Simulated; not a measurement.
# S8Rb2Bi4H2, r2SCAN: a self-consistent calculation at fixed positions

Program: an electronic-structure code (development build), plane waves with its own PAW datasets. The cell is a known structure type with other elements put in, then strained and with its atoms displaced. It was generated, and needn't be a real material.

## Input

Lengths are in Å, energies in eV and positions fractional. Keys for the starting density, mixing and convergence are left out.

```yaml
crystal:
  lattice:
    - [4.055204, 0.026327, -0.014164]
    - [1.98167, -7.064225, 0.110682]
    - [0.050662, 0.241428, -14.190674]
  atoms:
    - { symbol: S, position: [0.237623, 0.484078, 0.634105] }
    - { symbol: S, position: [0.750327, 0.500306, 0.13835] }
    - { symbol: Rb, position: [0.109725, 0.787482, 0.998538] }
    - { symbol: Rb, position: [0.88703, 0.227174, 0.500857] }
    - { symbol: S, position: [0.988075, 0.996822, 0.766129] }
    - { symbol: S, position: [0.982257, 0.009535, 0.269225] }
    - { symbol: S, position: [0.271946, 0.480985, 0.361711] }
    - { symbol: S, position: [0.738027, 0.512306, 0.857638] }
    - { symbol: Bi, position: [0.379836, 0.253133, 0.816544] }
    - { symbol: Bi, position: [0.617017, 0.757005, 0.317063] }
    - { symbol: Bi, position: [0.655054, 0.694363, 0.706204] }
    - { symbol: Bi, position: [0.345342, 0.277401, 0.206232] }
    - { symbol: S, position: [0.405499, 0.17168, 0.989902] }
    - { symbol: S, position: [0.574373, 0.825585, 0.486274] }
    - { symbol: H, position: [0.142368, 0.672329, 0.512226] }
    - { symbol: H, position: [0.865147, 0.309167, 0.004507] }
kpoints:
  mp_grid: { grid: [5, 3, 2], shift: [0.0, 0.0, 0.0] }
magnetization:
  spin_polarized: false
scf:
  occupations: { method: cold, width: 0.018 }
  lower_state_search: "off"
hamiltonian:
  pseudopotentials: { kind: paw }
  xc: r2scan
basis:
  ecutwfc: 500
```

## Result

- Free energy: -63484.4742 eV per cell, -3967.7796 eV per atom (its zero depends on the PAW datasets)
- Energy extrapolated to zero smearing: -63484.4742 eV per cell
- Valence electrons: 128
- k-points at the start of the run: 16
- Spin: not polarised

Electrons near each atom are the smooth valence density's integral over a sphere (radii in Å: S 1.32, Rb 1.40, Bi 1.40, H 0.66). The spheres may overlap, only waves up to 11 Å⁻¹ are summed, and the values aren't ionic charges.

| Atom | Electrons |
|---|---|
| S 1 | 5.27 |
| S 2 | 5.23 |
| Rb 3 | 7.46 |
| Rb 4 | 7.46 |
| S 5 | 5.25 |
| S 6 | 5.28 |
| S 7 | 5.29 |
| S 8 | 5.35 |
| Bi 9 | 12.67 |
| Bi 10 | 12.69 |
| Bi 11 | 12.66 |
| Bi 12 | 12.63 |
| S 13 | 5.22 |
| S 14 | 5.26 |
| H 15 | 0.39 |
| H 16 | 0.40 |

Long-wave Fourier components of the smooth valence density, as its integral over the cell times exp(-iG·r), in electrons:

| h k l | d, Å | Re | Im |
|---|---|---|---|
| 0 0 1 | 14.184 | -0.39 | 0.04 |
| 0 0 2 | 7.092 | -25.9 | 9.45 |
| 0 1 0 | 7.074 | -9.72 | -1.69 |
| 0 1 -1 | 6.417 | 1.69 | -9.34 |
| 0 1 1 | 6.247 | 0.57 | -14.7 |
| 0 1 -2 | 5.095 | 5.74 | -5.56 |
| 0 1 2 | 4.926 | 4.03 | 6.63 |
| 0 0 3 | 4.728 | -0.02 | -0.11 |
| 0 1 -3 | 3.993 | -7.63 | 33.7 |
| 1 0 0 | 3.911 | -15.6 | 0.28 |
| 1 1 0 | 3.885 | -16.5 | -1.10 |
| 0 1 3 | 3.871 | 8.48 | 35.5 |
| 1 0 1 | 3.786 | -2.65 | -9.14 |
| 1 0 -1 | 3.755 | 3.21 | -10.5 |

This state isn't known to be the ground state.
